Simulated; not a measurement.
# Fe4Nb2, PBE: a self-consistent calculation at fixed positions

Program: an electronic-structure code (development build), plane waves with its own PAW datasets. The cell is a known structure type with other elements put in, at an estimated volume. It was generated, and needn't be a real material.

## Input

Lengths are in Å, energies in eV and positions fractional. Keys for the starting density, mixing and convergence are left out.

```yaml
crystal:
  lattice:
    - [0.0, 3.470259, 3.470259]
    - [3.470259, 0.0, 3.470259]
    - [3.470259, 3.470259, 0.0]
  atoms:
    - { symbol: Fe, position: [0.625, 0.625, 0.625] }
    - { symbol: Fe, position: [0.125, 0.625, 0.625] }
    - { symbol: Fe, position: [0.625, 0.625, 0.125] }
    - { symbol: Fe, position: [0.625, 0.125, 0.625] }
    - { symbol: Nb, position: [0.0, 0.0, 0.0] }
    - { symbol: Nb, position: [0.25, 0.25, 0.25] }
kpoints:
  mp_grid: { grid: [5, 5, 5], shift: [0.0, 0.0, 0.0] }
magnetization:
  spin_polarized: false
scf:
  occupations: { method: fermi_dirac }
  lower_state_search: "off"
hamiltonian:
  pseudopotentials: { kind: paw }
  xc: pbe
basis:
  ecutwfc: 420
```

## Result

- Free energy: -27026.9064 eV per cell, -4504.4844 eV per atom (its zero depends on the PAW datasets)
- Energy extrapolated to zero smearing: -27026.7270 eV per cell
- Valence electrons: 90
- k-points at the start of the run: 10
- Spin: not polarised

Electrons near each atom are the smooth valence density's integral over a sphere (radii in Å: Fe 1.40, Nb 1.40). The spheres may overlap, only waves up to 11 Å⁻¹ are summed, and the values aren't ionic charges.

| Atom | Electrons |
|---|---|
| Fe 1 | 16.07 |
| Fe 2 | 16.07 |
| Fe 3 | 16.07 |
| Fe 4 | 16.07 |
| Nb 5 | 11.22 |
| Nb 6 | 11.22 |

Long-wave Fourier components of the smooth valence density, as the integral over the cell of the density times exp(-iG·r), in electrons:

| h k l | d, Å | Re | Im |
|---|---|---|---|
| 0 0 1 | 4.007 | -9.76 | 9.76 |
| 0 1 0 | 4.007 | -9.76 | 9.76 |
| 1 0 0 | 4.007 | -9.76 | 9.76 |
| 1 1 1 | 4.007 | -9.76 | -9.76 |
| 0 1 -1 | 2.454 | 10.3 | 0.00 |
| 1 0 -1 | 2.454 | 10.3 | 0.00 |
| 1 1 2 | 2.454 | 10.3 | 0.00 |
| 1 2 1 | 2.454 | 10.3 | 0.00 |
| 1 -1 0 | 2.454 | 10.3 | 0.00 |
| 2 1 1 | 2.454 | 10.3 | 0.00 |
| 0 1 2 | 2.093 | 16.3 | 16.3 |
| 0 2 1 | 2.093 | 16.3 | 16.3 |
| 1 0 2 | 2.093 | 16.3 | 16.3 |
| 1 1 -1 | 2.093 | 16.3 | -16.3 |

This state isn't known to be the ground state. Spin polarisation was switched off, and a magnetic state may lie much lower.
